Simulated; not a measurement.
# NdCd, PBE: a self-consistent calculation at fixed positions

Program: an electronic-structure code (development build), plane waves with its own PAW datasets. The cell is a known structure type with other elements put in, then strained and with its atoms displaced. It was generated, and needn't be a real material.

## Input

Lengths are in Å, energies in eV and positions fractional. Keys for the starting density, mixing and convergence are left out.

```yaml
crystal:
  lattice:
    - [3.905068, 0.006959, 0.021326]
    - [0.006959, 3.848245, -0.011545]
    - [0.021326, -0.011545, 3.975441]
  atoms:
    - { symbol: Nd, position: [0.997633, 0.954303, 0.020892] }
    - { symbol: Cd, position: [0.544801, 0.486379, 0.55593] }
kpoints:
  mp_grid: { grid: [5, 5, 5], shift: [0.5, 0.0, 0.0] }
magnetization:
  spin_polarized: false
scf:
  occupations: { method: fermi_dirac }
  lower_state_search: "off"
hamiltonian:
  pseudopotentials: { kind: paw }
  xc: pbe
basis:
  ecutwfc: 420
```

## Result

- Free energy: -15584.2703 eV per cell, -7792.1351 eV per atom (its zero depends on the PAW datasets)
- Energy extrapolated to zero smearing: -15583.9315 eV per cell
- Valence electrons: 34
- k-points at the start of the run: 63
- Spin: not polarised

Electrons near each atom are the smooth valence density's integral over a sphere (radii in Å: Nd 1.40, Cd 1.40). The spheres may overlap, only waves up to 11 Å⁻¹ are summed, and the values aren't ionic charges.

| Atom | Electrons |
|---|---|
| Nd 1 | 11.48 |
| Cd 2 | 18.78 |

Long-wave Fourier components of the smooth valence density, as its integral over the cell times exp(-iG·r), in electrons:

| h k l | d, Å | Re | Im |
|---|---|---|---|
| 0 0 1 | 3.975 | -6.17 | 4.30 |
| 1 0 0 | 3.905 | -6.45 | 4.49 |
| 0 1 0 | 3.848 | -7.37 | 1.08 |
| 1 0 1 | 2.801 | 16.2 | -8.26 |
| 0 1 -1 | 2.773 | 16.9 | 7.77 |
| 1 0 -1 | 2.771 | 18.5 | 1.74 |
| 0 1 1 | 2.757 | 18.0 | -2.41 |
| 1 1 0 | 2.746 | 17.9 | -0.72 |
| 1 -1 0 | 2.736 | 17.3 | -6.06 |
| 1 -1 1 | 2.266 | -3.96 | 5.25 |
| 1 1 1 | 2.263 | -4.73 | 6.23 |
| 1 1 -1 | 2.256 | -6.48 | 0.18 |
| 1 -1 -1 | 2.241 | -6.23 | -0.43 |
| 0 0 2 | 1.988 | 10.0 | -6.73 |

This state isn't known to be the ground state.
